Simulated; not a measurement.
# N4F12H12Ga4, r2SCAN: a self-consistent calculation at fixed positions

Program: an electronic-structure code (development build), plane waves with its own PAW datasets. The cell is a slab in vacuum. It was generated, and needn't be a real material.

## Input

Lengths are in Å, energies in eV and positions fractional. Keys for the starting density, mixing and convergence are left out.

```yaml
crystal:
  lattice:
    - [5.508325, 0.0, 0.0]
    - [0.219432, 9.11991, 0.0]
    - [0.0, 0.0, 22.5277095]
  atoms:
    - { symbol: "N", position: [0.74615, 0.190175, 0.4685429] }
    - { symbol: "N", position: [0.729516, 0.664964, 0.5976345] }
    - { symbol: "N", position: [0.220173, 0.938327, 0.40378152] }
    - { symbol: "N", position: [0.218823, 0.420331, 0.53579425] }
    - { symbol: F, position: [0.701861, 0.877052, 0.45573191] }
    - { symbol: F, position: [0.699425, 0.36226, 0.57659707] }
    - { symbol: F, position: [0.294997, 0.628299, 0.3896794] }
    - { symbol: F, position: [0.251978, 0.125632, 0.51252222] }
    - { symbol: F, position: [0.485262, 0.399804, 0.43092931] }
    - { symbol: F, position: [0.482782, 0.894491, 0.5614767] }
    - { symbol: F, position: [0.488418, 0.653718, 0.49714012] }
    - { symbol: F, position: [0.446045, 0.132339, 0.6226869] }
    - { symbol: H, position: [0.728907, 0.752512, 0.3773131] }
    - { symbol: H, position: [0.710276, 0.231346, 0.50840065] }
    - { symbol: H, position: [0.288061, 0.842402, 0.4025437] }
    - { symbol: H, position: [0.258612, 0.311858, 0.53005619] }
    - { symbol: H, position: [0.257236, 0.997048, 0.44287239] }
    - { symbol: H, position: [0.252258, 0.484087, 0.57263302] }
    - { symbol: H, position: [0.698368, 0.080922, 0.46640137] }
    - { symbol: H, position: [0.680738, 0.555032, 0.59388125] }
    - { symbol: Ga, position: [0.731773, 0.276619, 0.39632833] }
    - { symbol: Ga, position: [0.722312, 0.768122, 0.52688845] }
    - { symbol: Ga, position: [0.227722, 0.526654, 0.46817856] }
    - { symbol: Ga, position: [0.223256, 0.002556, 0.58648773] }
    - { symbol: H, position: [0.917216, 0.169865, 0.48034995] }
    - { symbol: H, position: [0.908619, 0.65023, 0.61440876] }
    - { symbol: H, position: [0.073978, 0.922361, 0.4152115] }
    - { symbol: H, position: [0.01294, 0.412873, 0.5435744] }
    - { symbol: F, position: [0.984574, 0.418451, 0.42347452] }
    - { symbol: F, position: [0.975928, 0.9074, 0.54926791] }
    - { symbol: F, position: [0.963915, 0.659265, 0.48889778] }
    - { symbol: F, position: [0.952489, 0.140873, 0.61856692] }
kpoints:
  mp_grid: { grid: [3, 2, 1], shift: [0.0, 0.0, 0.0] }
magnetization:
  spin_polarized: false
scf:
  occupations: { method: fermi_dirac, width: 0.0272 }
  lower_state_search: "off"
hamiltonian:
  pseudopotentials: { kind: paw }
  xc: r2scan
efield:
  axis: 3
  dipole_correction: true
  amplitude: -0.129
basis:
  ecutwfc: 500
```

## Result

- Free energy: -26607.2979 eV per cell, -831.4781 eV per atom (its zero depends on the PAW datasets)
- Energy extrapolated to zero smearing: -26607.2613 eV per cell
- Valence electrons: 168
- k-points at the start of the run: 4
- Spin: not polarised

Electrons near each atom are the smooth valence density's integral over a sphere (radii in Å: N 1.02, F 0.96, H 0.66, Ga 1.40). The spheres may overlap, only waves up to 11 Å⁻¹ are summed, and the values aren't ionic charges.

| Atom | Electrons |
|---|---|
| N 1 | 5.66 |
| N 2 | 5.18 |
| N 3 | 5.64 |
| N 4 | 5.51 |
| F 5 | 6.69 |
| F 6 | 6.57 |
| F 7 | 6.65 |
| F 8 | 6.73 |
| F 9 | 6.76 |
| F 10 | 6.81 |
| F 11 | 6.82 |
| F 12 | 6.63 |
| H 13 | 0.31 |
| H 14 | 0.97 |
| H 15 | 1.10 |
| H 16 | 0.93 |
| H 17 | 0.89 |
| H 18 | 0.91 |
| H 19 | 0.91 |
| H 20 | 0.90 |
| Ga 21 | 12.32 |
| Ga 22 | 13.60 |
| Ga 23 | 12.89 |
| Ga 24 | 12.77 |
| H 25 | 1.01 |
| H 26 | 0.89 |
| H 27 | 1.34 |
| H 28 | 0.74 |
| F 29 | 6.74 |
| F 30 | 6.79 |
| F 31 | 6.80 |
| F 32 | 6.58 |

Long-wave Fourier components of the smooth valence density, as its integral over the cell times exp(-iG·r), in electrons:

| h k l | d, Å | Re | Im |
|---|---|---|---|
| 0 0 1 | 22.528 | -150 | 3.46 |
| 0 0 2 | 11.264 | 103 | -5.04 |
| 0 1 0 | 9.120 | 0.84 | 1.80 |
| 0 1 1 | 8.454 | 0.64 | 12.6 |
| 0 1 -1 | 8.454 | 1.34 | -22.5 |
| 0 0 3 | 7.509 | -45.8 | 4.13 |
| 0 1 2 | 7.088 | -2.74 | -16.0 |
| 0 1 -2 | 7.088 | -7.96 | 41.2 |
| 0 1 3 | 5.797 | 2.62 | 9.57 |
| 0 1 -3 | 5.797 | 16.7 | -50.6 |
| 0 0 4 | 5.632 | -1.19 | -1.72 |
| 1 0 0 | 5.507 | -3.31 | 0.99 |
| 1 0 1 | 5.349 | 2.43 | -0.68 |
| 1 0 -1 | 5.349 | 2.90 | -1.13 |

This state isn't known to be the ground state.
